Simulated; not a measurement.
# OSi2, HSE06: a self-consistent calculation at fixed positions

Program: an electronic-structure code (development build), plane waves with its own PAW datasets. The cell is a known structure type with other elements put in, then strained and with its atoms displaced. It was generated, and needn't be a real material.

## Input

Lengths are in Å, energies in eV and positions fractional. Keys for the starting density, mixing and convergence are left out.

```yaml
crystal:
  lattice:
    - [0.019889, 3.098556, -0.038939]
    - [3.052616, 0.019889, -0.018757]
    - [1.559261, 1.606987, -3.700885]
  atoms:
    - { symbol: O, position: [0.009718, 0.003303, 0.022388] }
    - { symbol: Si, position: [0.339566, 0.374351, 0.305905] }
    - { symbol: Si, position: [0.667549, 0.709637, 0.660704] }
kpoints:
  mp_grid: { grid: [4, 4, 3], shift: [0, 0, 0] }
magnetization:
  spin_polarized: false
scf:
  occupations: { method: fermi_dirac }
hamiltonian:
  pseudopotentials: { kind: paw }
  xc: hse06
basis:
  ecutwfc: 420
```

## Result

The hybrid ran on the mesh above. Its free energy and density were then corrected to a 6×6×5 mesh, by adding the change that a PBE run showed between the two meshes.

- Free energy: -1835.9580 eV per cell, -611.9860 eV per atom (its zero depends on the PAW datasets)
- Valence electrons: 14
- k-points at the start of the run: 26
- Spin: not polarised

Electrons near each atom are the smooth valence density's integral over a sphere (radii in Å: O 0.95, Si 1.40). The spheres may overlap, only waves up to 11 Å⁻¹ are summed, and the values aren't ionic charges.

| Atom | Electrons |
|---|---|
| O 1 | 5.57 |
| Si 2 | 3.41 |
| Si 3 | 3.39 |

Long-wave Fourier components of the smooth valence density, as its integral over the cell times exp(-iG·r), in electrons:

| h k l | d, Å | Re | Im |
|---|---|---|---|
| 0 0 1 | 3.671 | 3.43 | -0.80 |
| 1 0 1 | 2.880 | 3.24 | -0.91 |
| 0 1 1 | 2.831 | 3.25 | -0.53 |
| 1 0 0 | 2.828 | 3.41 | -0.23 |
| 0 1 0 | 2.806 | 3.47 | 0.09 |
| 1 1 1 | 2.188 | 3.67 | -0.81 |
| 1 -1 0 | 2.160 | 3.63 | -0.06 |
| 1 0 2 | 1.944 | 2.61 | -1.01 |
| 0 1 2 | 1.921 | 2.57 | -0.86 |
| 1 1 2 | 1.902 | 2.75 | -1.01 |
| 0 1 -1 | 1.898 | 2.56 | 0.42 |
| 1 0 -1 | 1.897 | 2.57 | 0.26 |
| 1 -1 1 | 1.869 | 2.84 | -0.46 |
| 1 1 0 | 1.858 | 2.84 | -0.27 |

This state isn't known to be the ground state.
